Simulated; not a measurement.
# ErCo5, PBE: a self-consistent calculation at fixed positions

Program: an electronic-structure code (development build), plane waves with its own PAW datasets. The cell is strained, with displaced atoms. It was generated, and needn't be a real material.

## Input

Lengths are in Å, energies in eV and positions fractional. Keys for the starting density, mixing and convergence are left out.

```yaml
crystal:
  lattice:
    - [2.593086, 4.238636, 0.031927]
    - [-2.46754, 4.166152, -0.028333]
    - [0.04952, 0.001705, 4.011603]
  atoms:
    - { symbol: Er, position: [0.984054, 0.998272, 0.011367] }
    - { symbol: Co, position: [0.511049, 0.491596, 0.470837] }
    - { symbol: Co, position: [0.477465, 0.015378, 0.49018] }
    - { symbol: Co, position: [0.984285, 0.498294, 0.482999] }
    - { symbol: Co, position: [0.317185, 0.318136, 0.971386] }
    - { symbol: Co, position: [0.640102, 0.665382, 0.999058] }
kpoints:
  mp_grid: { grid: [4, 4, 5], shift: [0.0, 0.0, 0.5] }
magnetization:
  spin_polarized: false
scf:
  occupations: { method: fermi_dirac }
  lower_state_search: "off"
hamiltonian:
  pseudopotentials: { kind: paw }
  xc: pbe
basis:
  ecutwfc: 420
```

## Result

- Free energy: -37716.1019 eV per cell, -6286.0170 eV per atom (its zero depends on the PAW datasets)
- Energy extrapolated to zero smearing: -37715.6146 eV per cell
- Valence electrons: 107
- k-points at the start of the run: 42
- Spin: not polarised

Electrons near each atom are the smooth valence density's integral over a sphere (radii in Å: Er 1.40, Co 1.39). The spheres may overlap, only waves up to 11 Å⁻¹ are summed, and the values aren't ionic charges.

| Atom | Electrons |
|---|---|
| Er 1 | 20.04 |
| Co 2 | 16.91 |
| Co 3 | 16.90 |
| Co 4 | 16.82 |
| Co 5 | 16.84 |
| Co 6 | 16.83 |

Long-wave Fourier components of the smooth valence density, as its integral over the cell times exp(-iG·r), in electrons:

| h k l | d, Å | Re | Im |
|---|---|---|---|
| 1 0 0 | 4.390 | -12.2 | 0.10 |
| 0 1 0 | 4.278 | -10.5 | -2.83 |
| 1 1 0 | 4.201 | -11.5 | -3.27 |
| 0 0 1 | 4.011 | 2.90 | -3.58 |
| 1 0 1 | 2.993 | 15.9 | -0.75 |
| 0 1 -1 | 2.956 | 13.4 | 0.88 |
| 1 0 -1 | 2.930 | 11.2 | -0.20 |
| 1 1 1 | 2.901 | 12.5 | -1.49 |
| 1 1 -1 | 2.901 | 15.9 | 3.87 |
| 0 1 1 | 2.897 | 16.7 | 2.56 |
| 1 -1 0 | 2.529 | 24.2 | -2.09 |
| 2 1 0 | 2.481 | 22.4 | 10.4 |
| 1 2 0 | 2.420 | 22.5 | 8.24 |
| 2 0 0 | 2.195 | 32.4 | 3.30 |

This state isn't known to be the ground state.
